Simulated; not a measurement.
# C6NO2, a composed functional: a self-consistent calculation at fixed positions

Program: an electronic-structure code (development build), plane waves with its own PAW datasets. The cell is a crystal's, with a point defect. It was generated, and needn't be a real material.

## Input

Lengths are in Å, energies in eV and positions fractional. Keys for the starting density, mixing and convergence are left out.

```yaml
crystal:
  lattice:
    - [2.054782, 3.549942, 0.013337]
    - [-2.046249, 3.54502, -0.007033]
    - [0.018958, 0.003387, 3.81283]
  atoms:
    - { symbol: C, position: [0.303717, 0.65095, 0.269478] }
    - { symbol: C, position: [0.015429, 0.354292, 0.25416] }
    - { symbol: C, position: [0.704449, 0.008261, 0.201852] }
    - { symbol: C, position: [0.039226, 0.649011, 0.732297] }
    - { symbol: C, position: [0.676148, 0.308728, 0.798117] }
    - { symbol: C, position: [0.339664, 0.961291, 0.727854] }
    - { symbol: "N", position: [0.345061, 0.314424, 0.5171] }
    - { symbol: O, position: [0.695013, 0.67195, 0.514021] }
    - { symbol: O, position: [0.043242, 0.974296, 0.981489] }
kpoints:
  mp_grid: { grid: [5, 5, 5], shift: [0.0, 0.5, 0.0] }
magnetization:
  spin_polarized: false
scf:
  occupations: { method: fermi_dirac }
  lower_state_search: "off"
hamiltonian:
  pseudopotentials: { kind: paw }
  xc: { exchange: { pbe: 0.22, rpw86: 0.78 }, correlation: pbe }
basis:
  ecutwfc: 420
```

## Result

- Free energy: -3010.0428 eV per cell, -334.4492 eV per atom (its zero depends on the PAW datasets)
- Energy extrapolated to zero smearing: -3009.9905 eV per cell
- Valence electrons: 41
- k-points at the start of the run: 63
- Spin: not polarised

Electrons near each atom are the smooth valence density's integral over a sphere (radii in Å: C 1.06, N 1.02, O 0.95). The spheres may overlap, only waves up to 11 Å⁻¹ are summed, and the values aren't ionic charges.

| Atom | Electrons |
|---|---|
| C 1 | 3.81 |
| C 2 | 3.78 |
| C 3 | 3.76 |
| C 4 | 4.05 |
| C 5 | 3.74 |
| C 6 | 4.05 |
| N 7 | 5.41 |
| O 8 | 5.88 |
| O 9 | 6.04 |

Long-wave Fourier components of the smooth valence density, as its integral over the cell times exp(-iG·r), in electrons:

| h k l | d, Å | Re | Im |
|---|---|---|---|
| 0 0 1 | 3.813 | -3.15 | 1.26 |
| 1 0 0 | 3.554 | 1.73 | -0.53 |
| 1 1 0 | 3.547 | 0.44 | 0.62 |
| 0 1 0 | 3.547 | 0.50 | 1.69 |
| 1 0 1 | 2.612 | 6.27 | -1.33 |
| 0 1 -1 | 2.607 | 7.28 | -1.70 |
| 1 1 1 | 2.599 | 8.79 | 1.02 |
| 1 1 -1 | 2.595 | 7.25 | 0.25 |
| 1 0 -1 | 2.587 | 5.73 | -0.19 |
| 0 1 1 | 2.587 | 6.41 | -0.48 |
| 2 1 0 | 2.051 | 4.15 | -1.81 |
| 1 -1 0 | 2.050 | 3.44 | -1.51 |
| 1 2 0 | 2.047 | 5.61 | -0.54 |
| 0 0 2 | 1.906 | 1.76 | -0.44 |

This state isn't known to be the ground state.
